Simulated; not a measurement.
# In2HgSe4, PBE: a self-consistent calculation at fixed positions

Program: an electronic-structure code (development build), plane waves with its own PAW datasets. The cell is a known structure type with other elements put in, then strained and with its atoms displaced. It was generated, and needn't be a real material.

## Input

Lengths are in Å, energies in eV and positions fractional. Keys for the starting density, mixing and convergence are left out.

```yaml
crystal:
  lattice:
    - [-0.091836, 6.168652, 0.015761]
    - [6.00132, -0.091836, 0.00884]
    - [2.946426, 3.023581, -5.658543]
  atoms:
    - { symbol: In, position: [0.825366, 0.291063, 0.439798] }
    - { symbol: Hg, position: [0.985083, 0.016524, 0.006244] }
    - { symbol: Se, position: [0.394116, 0.390151, 0.714579] }
    - { symbol: Se, position: [0.55022, 0.113824, 0.289244] }
    - { symbol: Se, position: [0.874849, 0.840172, 0.699289] }
    - { symbol: Se, position: [0.103518, 0.597635, 0.300589] }
    - { symbol: In, position: [0.474905, 0.525488, 0.031483] }
kpoints:
  mp_grid: { grid: [4, 4, 3], shift: [0.5, 0.5, 0.5] }
magnetization:
  spin_polarized: false
scf:
  occupations: { method: fermi_dirac }
  lower_state_search: "off"
hamiltonian:
  pseudopotentials: { kind: paw }
  xc: pbe
basis:
  ecutwfc: 420
```

## Result

- Free energy: -46885.6423 eV per cell, -6697.9489 eV per atom (its zero depends on the PAW datasets)
- Energy extrapolated to zero smearing: -46885.6416 eV per cell
- Valence electrons: 110
- k-points at the start of the run: 24
- Spin: not polarised

Electrons near each atom are the smooth valence density's integral over a sphere (radii in Å: In 1.40, Hg 1.40, Se 1.40). The spheres may overlap, only waves up to 11 Å⁻¹ are summed, and the values aren't ionic charges.

| Atom | Electrons |
|---|---|
| In 1 | 11.86 |
| Hg 2 | 18.44 |
| Se 3 | 14.90 |
| Se 4 | 14.93 |
| Se 5 | 14.95 |
| Se 6 | 15.51 |
| In 7 | 11.51 |

Long-wave Fourier components of the smooth valence density, as the integral over the cell of the density times exp(-iG·r), in electrons:

| h k l | d, Å | Re | Im |
|---|---|---|---|
| 0 0 1 | 5.671 | 2.30 | -6.50 |
| 1 0 0 | 5.429 | 7.95 | 6.46 |
| 1 0 1 | 5.406 | -0.28 | -7.77 |
| 0 1 0 | 5.310 | -0.37 | -8.48 |
| 0 1 1 | 5.296 | 2.89 | 6.87 |
| 1 -1 0 | 4.366 | 15.8 | 0.36 |
| 1 1 1 | 4.237 | 17.1 | -2.51 |
| 1 -1 -1 | 3.462 | 29.2 | -39.9 |
| 1 -1 1 | 3.457 | 29.1 | 50.7 |
| 1 1 0 | 3.403 | 18.5 | 38.7 |
| 1 1 2 | 3.385 | 37.8 | -46.1 |
| 1 0 -1 | 3.231 | 2.82 | -6.58 |
| 1 0 2 | 3.216 | 11.2 | 11.3 |
| 0 1 -1 | 3.203 | 13.9 | 5.65 |

This state isn't known to be the ground state.
